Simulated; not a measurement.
# Co2Zr2As2, a composed functional: a self-consistent calculation at fixed positions

Program: an electronic-structure code (development build), plane waves with its own PAW datasets. The cell is a known structure type with other elements put in, at an estimated volume. It was generated, and needn't be a real material.

## Input

Lengths are in Å, energies in eV and positions fractional. Keys for the starting density, mixing and convergence are left out.

```yaml
crystal:
  lattice:
    - [4.131719, 0.0, 0.0]
    - [0.0, 4.131719, 0.0]
    - [0.0, 0.0, 6.669427]
  atoms:
    - { symbol: Co, position: [0.0, 0.0, 0.0], spin: 3.0 }
    - { symbol: Co, position: [0.5, 0.5, 0.0], spin: -3.0 }
    - { symbol: Zr, position: [0.5, 0.0, 0.6539] }
    - { symbol: Zr, position: [0.0, 0.5, 0.3461] }
    - { symbol: As, position: [0.5, 0.0, 0.2234] }
    - { symbol: As, position: [0.0, 0.5, 0.7766] }
kpoints:
  mp_grid: { grid: [4, 4, 3], shift: [0, 0, 0] }
magnetization:
  spin_polarized: true
scf:
  occupations: { method: methfessel_paxton, width: 0.0284 }
hamiltonian:
  pseudopotentials: { kind: paw }
  xc:
    exchange: pbe
    correlation: pbe
    exx: { coeff: 0.461, omega: 0.319 }
basis:
  ecutwfc: 420
```

## Result

- Free energy: -28343.2996 eV per cell, -4723.8833 eV per atom (its zero depends on the PAW datasets)
- Energy extrapolated to zero smearing: -28343.2997 eV per cell
- Valence electrons: 88
- k-points at the start of the run: 12
- Spin: collinear
- Total spin moment of the cell: about 0.0 μB

Electrons near each atom are the smooth valence density's integral over a sphere (radii in Å: Co 1.39, Zr 1.40, As 1.40). The spheres may overlap, only waves up to 11 Å⁻¹ are summed, and the values aren't ionic charges. The spin moments are the program's own, from other spheres that don't overlap.

| Atom | Electrons | Spin moment, μB |
|---|---|---|
| Co 1 | 16.51 | 2.01 |
| Co 2 | 16.51 | -2.01 |
| Zr 3 | 9.77 | 0.00 |
| Zr 4 | 9.78 | 0.02 |
| As 5 | 14.28 | 0.00 |
| As 6 | 14.28 | 0.00 |

Long-wave Fourier components of the smooth valence density, as the integral over the cell of the density times exp(-iG·r), in electrons:

| h k l | d, Å | Re | Im |
|---|---|---|---|
| 0 0 1 | 6.669 | 24.7 | 0.00 |
| 0 1 1 | 3.512 | 0.00 | -10.5 |
| 0 1 -1 | 3.512 | 0.00 | 10.5 |
| 1 0 1 | 3.512 | 0.00 | 10.5 |
| 1 0 -1 | 3.512 | 0.00 | -10.5 |
| 0 0 2 | 3.335 | 1.75 | 0.00 |
| 1 1 0 | 2.922 | -6.04 | 0.00 |
| 1 -1 0 | 2.922 | -6.04 | 0.00 |
| 1 1 1 | 2.676 | 26.3 | 0.00 |
| 1 1 -1 | 2.676 | 26.3 | 0.00 |
| 1 -1 1 | 2.676 | 26.3 | 0.00 |
| 1 -1 -1 | 2.676 | 26.3 | 0.00 |
| 0 1 2 | 2.595 | 0.00 | -14.8 |
| 0 1 -2 | 2.595 | 0.00 | 14.8 |

This state isn't known to be the ground state.
